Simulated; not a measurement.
# Zr4Cu2S8Se, PBE: a self-consistent calculation at fixed positions

Program: an electronic-structure code (development build), plane waves with its own PAW datasets. The cell is a crystal's, with a point defect. It was generated, and needn't be a real material.

## Input

Lengths are in Å, energies in eV and positions fractional. Keys for the starting density, mixing and convergence are left out.

```yaml
crystal:
  lattice:
    - [0.035625, 5.333029, 5.401142]
    - [5.41558, 0.09879, 5.337977]
    - [5.471876, 5.32616, 0.042494]
  atoms:
    - { symbol: Zr, position: [0.564587, 0.635583, 0.676917] }
    - { symbol: Zr, position: [0.08353, 0.624315, 0.630503] }
    - { symbol: Zr, position: [0.617327, 0.619253, 0.119323] }
    - { symbol: Zr, position: [0.605206, 0.182675, 0.61778] }
    - { symbol: Cu, position: [0.999697, 0.966255, 0.057361] }
    - { symbol: Cu, position: [0.22974, 0.305505, 0.23307] }
    - { symbol: S, position: [0.373902, 0.398181, 0.343631] }
    - { symbol: S, position: [0.375083, 0.879886, 0.895468] }
    - { symbol: S, position: [0.413007, 0.33788, 0.879057] }
    - { symbol: S, position: [0.885189, 0.430446, 0.866387] }
    - { symbol: S, position: [0.842353, 0.365877, 0.411478] }
    - { symbol: S, position: [0.850825, 0.904052, 0.885069] }
    - { symbol: S, position: [0.419124, 0.795848, 0.406946] }
    - { symbol: S, position: [0.89296, 0.871839, 0.402594] }
    - { symbol: Se, position: [0.979737, 0.191527, 0.17835] }
kpoints:
  mp_grid: { grid: [3, 3, 3], shift: [0.0, 0.5, 0.5] }
magnetization:
  spin_polarized: false
scf:
  occupations: { method: fermi_dirac }
  lower_state_search: "off"
hamiltonian:
  pseudopotentials: { kind: paw }
  xc: pbe
basis:
  ecutwfc: 420
```

## Result

- Free energy: -42680.8268 eV per cell, -2845.3885 eV per atom (its zero depends on the PAW datasets)
- Energy extrapolated to zero smearing: -42680.7154 eV per cell
- Valence electrons: 150
- k-points at the start of the run: 14
- Spin: not polarised

Electrons near each atom are the smooth valence density's integral over a sphere (radii in Å: Zr 1.40, Cu 1.40, S 1.32, Se 1.40). The spheres may overlap, only waves up to 11 Å⁻¹ are summed, and the values aren't ionic charges.

| Atom | Electrons |
|---|---|
| Zr 1 | 10.14 |
| Zr 2 | 10.48 |
| Zr 3 | 10.16 |
| Zr 4 | 10.26 |
| Cu 5 | 18.83 |
| Cu 6 | 18.58 |
| S 7 | 5.51 |
| S 8 | 5.49 |
| S 9 | 5.59 |
| S 10 | 5.88 |
| S 11 | 5.67 |
| S 12 | 5.30 |
| S 13 | 5.53 |
| S 14 | 5.75 |
| Se 15 | 15.45 |

Long-wave Fourier components of the smooth valence density, as its integral over the cell times exp(-iG·r), in electrons:

| h k l | d, Å | Re | Im |
|---|---|---|---|
| 1 1 1 | 6.247 | -3.97 | -13.2 |
| 1 0 0 | 6.192 | 16.3 | -1.59 |
| 0 0 1 | 6.179 | 12.9 | -19.7 |
| 0 1 0 | 6.093 | -1.94 | -12.6 |
| 0 1 1 | 5.425 | -8.02 | -7.99 |
| 1 1 0 | 5.348 | 11.5 | -4.22 |
| 1 0 1 | 5.279 | 3.68 | -21.8 |
| 1 1 2 | 3.816 | 18.0 | -6.27 |
| 1 0 -1 | 3.816 | 33.5 | 18.7 |
| 1 2 1 | 3.801 | 20.3 | 5.95 |
| 2 1 1 | 3.795 | 26.3 | -23.9 |
| 1 -1 0 | 3.751 | 33.3 | 14.1 |
| 0 1 -1 | 3.720 | 41.0 | 2.94 |
| 1 2 2 | 3.277 | 7.69 | -15.2 |

This state isn't known to be the ground state.
